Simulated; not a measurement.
# La2Se6Sn2, PBE: a self-consistent calculation at fixed positions

Program: an electronic-structure code (development build), plane waves with its own PAW datasets. The cell is a known structure type with other elements put in, at an estimated volume. It was generated, and needn't be a real material.

## Input

Lengths are in Å, energies in eV and positions fractional. Keys for the starting density, mixing and convergence are left out.

```yaml
crystal:
  lattice:
    - [4.088715, 0.0, 0.0]
    - [2.044357, -6.590707, 0.0]
    - [0.0, 0.0, -9.998305]
  atoms:
    - { symbol: La, position: [0.74759, 0.50482, 0.75] }
    - { symbol: La, position: [0.25241, 0.49518, 0.25] }
    - { symbol: Se, position: [0.0831, 0.8338, 0.75] }
    - { symbol: Se, position: [0.9169, 0.1662, 0.25] }
    - { symbol: Sn, position: [0.0, 0.0, 0.0] }
    - { symbol: Sn, position: [0.0, 0.0, 0.5] }
    - { symbol: Se, position: [0.35719, 0.28562, 0.9393] }
    - { symbol: Se, position: [0.64281, 0.71438, 0.4393] }
    - { symbol: Se, position: [0.64281, 0.71438, 0.0607] }
    - { symbol: Se, position: [0.35719, 0.28562, 0.5607] }
kpoints:
  mp_grid: { grid: [5, 3, 2], shift: [0.0, 0.5, 0.5] }
magnetization:
  spin_polarized: false
scf:
  occupations: { method: fermi_dirac }
  lower_state_search: "off"
hamiltonian:
  pseudopotentials: { kind: paw }
  xc: pbe
basis:
  ecutwfc: 420
```

## Result

- Free energy: -57374.5258 eV per cell, -5737.4526 eV per atom (its zero depends on the PAW datasets)
- Energy extrapolated to zero smearing: -57374.4511 eV per cell
- Valence electrons: 146
- k-points at the start of the run: 8
- Spin: not polarised

Electrons near each atom are the smooth valence density's integral over a sphere (radii in Å: La 1.40, Se 1.40, Sn 1.40). The spheres may overlap, only waves up to 11 Å⁻¹ are summed, and the values aren't ionic charges.

| Atom | Electrons |
|---|---|
| La 1 | 8.15 |
| La 2 | 8.15 |
| Se 3 | 15.09 |
| Se 4 | 15.09 |
| Sn 5 | 12.09 |
| Sn 6 | 12.09 |
| Se 7 | 15.01 |
| Se 8 | 15.01 |
| Se 9 | 15.01 |
| Se 10 | 15.01 |

Long-wave Fourier components of the smooth valence density, as its integral over the cell times exp(-iG·r), in electrons:

| h k l | d, Å | Re | Im |
|---|---|---|---|
| 0 1 0 | 6.591 | 8.93 | 0.00 |
| 0 1 1 | 5.503 | -4.44 | 0.00 |
| 0 1 -1 | 5.503 | 4.44 | 0.00 |
| 0 0 2 | 4.999 | 19.9 | 0.00 |
| 0 1 2 | 3.983 | 10.4 | 0.00 |
| 0 1 -2 | 3.983 | 10.4 | 0.00 |
| 1 0 0 | 3.905 | 9.57 | 0.00 |
| 1 1 0 | 3.905 | 9.57 | 0.00 |
| 1 0 1 | 3.638 | 15.9 | 0.00 |
| 1 0 -1 | 3.638 | -15.9 | 0.00 |
| 1 1 1 | 3.638 | -15.9 | 0.00 |
| 1 1 -1 | 3.638 | 15.9 | 0.00 |
| 0 2 0 | 3.295 | -26.5 | 0.00 |
| 0 2 1 | 3.130 | -26.1 | 0.00 |

This state isn't known to be the ground state.
